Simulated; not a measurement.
# Zr2O4PrH2, PBE: a self-consistent calculation at fixed positions

Program: an electronic-structure code (development build), plane waves with its own PAW datasets. The cell is a stack of two films. It was generated, and needn't be a real material.

## Input

Lengths are in Å, energies in eV and positions fractional. Keys for the starting density, mixing and convergence are left out.

```yaml
crystal:
  lattice:
    - [3.631226, 0.020638, 0.052927]
    - [1.833486, 3.104836, 0.039496]
    - [0.135619, 0.038558, 9.154944]
  atoms:
    - { symbol: Zr, position: [0.638473, 0.301484, 0.127577] }
    - { symbol: Zr, position: [0.991157, 0.573853, 0.396794] }
    - { symbol: O, position: [0.995624, 0.622601, 0.202344] }
    - { symbol: O, position: [0.314369, 0.954915, 0.482228] }
    - { symbol: O, position: [0.278837, 0.926659, 0.076162] }
    - { symbol: O, position: [0.642005, 0.220732, 0.360835] }
    - { symbol: Pr, position: [0.935017, 0.603259, 0.876204] }
    - { symbol: H, position: [0.9752, 0.579338, 0.620567] }
    - { symbol: H, position: [0.640672, 0.15216, 0.802048] }
kpoints:
  mp_grid: { grid: [6, 6, 2], shift: [0.5, 0.5, 0.5] }
magnetization:
  spin_polarized: false
scf:
  occupations: { method: fermi_dirac }
  lower_state_search: "off"
hamiltonian:
  pseudopotentials: { kind: paw }
  xc: pbe
basis:
  ecutwfc: 420
```

## Result

- Free energy: -17606.9381 eV per cell, -1956.3265 eV per atom (its zero depends on the PAW datasets)
- Energy extrapolated to zero smearing: -17606.7351 eV per cell
- Valence electrons: 63
- k-points at the start of the run: 36
- Spin: not polarised

Electrons near each atom are the smooth valence density's integral over a sphere (radii in Å: Zr 1.40, O 0.95, Pr 1.40, H 0.66). The spheres may overlap, only waves up to 11 Å⁻¹ are summed, and the values aren't ionic charges.

| Atom | Electrons |
|---|---|
| Zr 1 | 10.68 |
| Zr 2 | 11.04 |
| O 3 | 6.02 |
| O 4 | 5.66 |
| O 5 | 5.82 |
| O 6 | 5.87 |
| Pr 7 | 10.67 |
| H 8 | 0.62 |
| H 9 | 0.74 |

Long-wave Fourier components of the smooth valence density, as its integral over the cell times exp(-iG·r), in electrons:

| h k l | d, Å | Re | Im |
|---|---|---|---|
| 0 0 1 | 9.152 | 4.04 | -18.0 |
| 0 0 2 | 4.576 | 4.60 | 7.05 |
| 1 1 0 | 3.147 | -5.91 | 4.92 |
| 1 0 0 | 3.116 | 6.89 | 3.19 |
| 0 1 0 | 3.094 | -6.26 | 2.06 |
| 0 0 3 | 3.051 | -9.39 | -10.5 |
| 1 1 1 | 3.003 | 7.81 | -4.33 |
| 1 0 1 | 2.969 | 1.35 | 3.81 |
| 1 1 -1 | 2.949 | -0.60 | 4.31 |
| 0 1 1 | 2.939 | -5.56 | 1.73 |
| 1 0 -1 | 2.931 | -1.67 | 1.42 |
| 0 1 -1 | 2.924 | 1.72 | -1.33 |
| 1 1 2 | 2.629 | -4.62 | -18.8 |
| 1 0 2 | 2.601 | -7.12 | -0.48 |

This state isn't known to be the ground state.
